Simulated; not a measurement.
# SnSrCa2S4, r2SCAN: a self-consistent calculation at fixed positions

Program: an electronic-structure code (development build), plane waves with its own PAW datasets. The cell is a known structure type with other elements put in, at an estimated volume, with no exact symmetry. It was generated, and needn't be a real material.

## Input

Lengths are in Å, energies in eV and positions fractional. Keys for the starting density, mixing and convergence are left out.

```yaml
crystal:
  lattice:
    - [-3.66840879, 3.5876096, 4.46474642]
    - [3.64355527, -3.61139171, 4.46384567]
    - [3.56922494, 3.51220786, -4.48474678]
  atoms:
    - { symbol: Sn, position: [0.037827, 0.04008, 0.031431] }
    - { symbol: Sr, position: [0.488876, 0.488818, 0.963101] }
    - { symbol: Ca, position: [0.25851, 0.713474, 0.50744] }
    - { symbol: Ca, position: [0.779796, 0.281756, 0.513907] }
    - { symbol: S, position: [0.052736, 0.988729, 0.403055] }
    - { symbol: S, position: [0.887189, 0.295784, 0.930912] }
    - { symbol: S, position: [0.647277, 0.677226, 0.592059] }
    - { symbol: S, position: [0.389466, 0.982956, 0.016123] }
kpoints:
  mp_grid: { grid: [3, 3, 4], shift: [0.0, 0.5, 0.5] }
magnetization:
  spin_polarized: false
scf:
  occupations: { method: fermi_dirac, width: 0.0124 }
  lower_state_search: "off"
hamiltonian:
  pseudopotentials: { kind: paw }
  xc: r2scan
basis:
  ecutwfc: 500
```

## Result

- Free energy: -16870.8356 eV per cell, -2108.8545 eV per atom (its zero depends on the PAW datasets)
- Energy extrapolated to zero smearing: -16870.8355 eV per cell
- Valence electrons: 68
- k-points at the start of the run: 18
- Spin: not polarised

Electrons near each atom are the smooth valence density's integral over a sphere (radii in Å: Sn 1.40, Sr 1.40, Ca 1.40, S 1.32). The spheres may overlap, only waves up to 11 Å⁻¹ are summed, and the values aren't ionic charges.

| Atom | Electrons |
|---|---|
| Sn 1 | 12.34 |
| Sr 2 | 7.89 |
| Ca 3 | 8.53 |
| Ca 4 | 8.49 |
| S 5 | 5.34 |
| S 6 | 5.49 |
| S 7 | 5.37 |
| S 8 | 5.40 |

Long-wave Fourier components of the smooth valence density, as its integral over the cell times exp(-iG·r), in electrons:

| h k l | d, Å | Re | Im |
|---|---|---|---|
| 1 0 -1 | 5.626 | 6.56 | 0.97 |
| 0 1 0 | 5.594 | 6.76 | -2.86 |
| 0 1 -1 | 5.571 | 8.77 | -1.84 |
| 1 0 0 | 5.541 | 6.44 | -0.97 |
| 1 -1 0 | 5.130 | 4.34 | 1.11 |
| 0 0 1 | 4.990 | 3.56 | 1.78 |
| 1 1 -1 | 4.464 | -3.68 | -3.27 |
| 1 -1 -1 | 3.605 | 17.8 | 1.22 |
| 1 -1 1 | 3.549 | 13.4 | -3.54 |
| 2 0 -1 | 3.368 | 26.0 | 7.04 |
| 0 2 -1 | 3.368 | 23.7 | 6.46 |
| 1 1 -2 | 3.340 | 24.8 | -13.3 |
| 1 1 0 | 3.314 | 25.2 | -13.6 |
| 2 -1 -1 | 3.057 | 2.40 | 6.61 |

This state isn't known to be the ground state.
